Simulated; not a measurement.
# SnCo2, a composed functional: a self-consistent calculation at fixed positions

Program: an electronic-structure code (development build), plane waves with its own PAW datasets. The cell is a known structure type with other elements put in, then strained and with its atoms displaced. It was generated, and needn't be a real material.

## Input

Lengths are in Å, energies in eV and positions fractional. Keys for the starting density, mixing and convergence are left out.

```yaml
crystal:
  lattice:
    - [0.060277, 3.193887, 3.223035]
    - [3.216357, 0.070871, 3.212441]
    - [3.316576, 3.283512, -0.029348]
  atoms:
    - { symbol: Sn, position: [0.967373, 0.997413, 0.017324] }
    - { symbol: Co, position: [0.296118, 0.210827, 0.258144] }
    - { symbol: Co, position: [0.766837, 0.795852, 0.700418] }
kpoints:
  mp_grid: { grid: [5, 5, 5], shift: [0.0, 0.5, 0.5] }
magnetization:
  spin_polarized: false
scf:
  occupations: { method: fermi_dirac }
  lower_state_search: "off"
hamiltonian:
  pseudopotentials: { kind: paw }
  xc: { exchange: { pbe: 0.5, b88: 0.5 }, correlation: pbesol }
basis:
  ecutwfc: 420
```

## Result

- Free energy: -16310.4287 eV per cell, -5436.8096 eV per atom (its zero depends on the PAW datasets)
- Energy extrapolated to zero smearing: -16310.2978 eV per cell
- Valence electrons: 48
- k-points at the start of the run: 63
- Spin: not polarised

Electrons near each atom are the smooth valence density's integral over a sphere (radii in Å: Sn 1.40, Co 1.39). The spheres may overlap, only waves up to 11 Å⁻¹ are summed, and the values aren't ionic charges.

| Atom | Electrons |
|---|---|
| Sn 1 | 12.28 |
| Co 2 | 16.17 |
| Co 3 | 16.13 |

Long-wave Fourier components of the smooth valence density, as its integral over the cell times exp(-iG·r), in electrons:

| h k l | d, Å | Re | Im |
|---|---|---|---|
| 0 0 1 | 3.807 | 4.61 | -1.72 |
| 1 1 1 | 3.761 | 9.72 | 1.07 |
| 1 0 0 | 3.668 | 6.72 | 2.44 |
| 0 1 0 | 3.652 | 16.7 | 0.00 |
| 0 1 1 | 3.233 | -17.2 | -3.67 |
| 1 1 0 | 3.232 | -16.6 | 7.53 |
| 1 0 1 | 3.200 | -16.3 | 2.53 |
| 1 1 2 | 2.333 | 27.5 | 0.91 |
| 1 0 -1 | 2.300 | 26.0 | -4.98 |
| 0 1 -1 | 2.280 | 25.1 | -2.13 |
| 1 2 1 | 2.272 | 26.5 | -1.46 |
| 2 1 1 | 2.268 | 26.0 | -4.08 |
| 1 -1 0 | 2.220 | 25.1 | -2.33 |
| 0 1 2 | 1.983 | 6.77 | -0.59 |

This state isn't known to be the ground state.
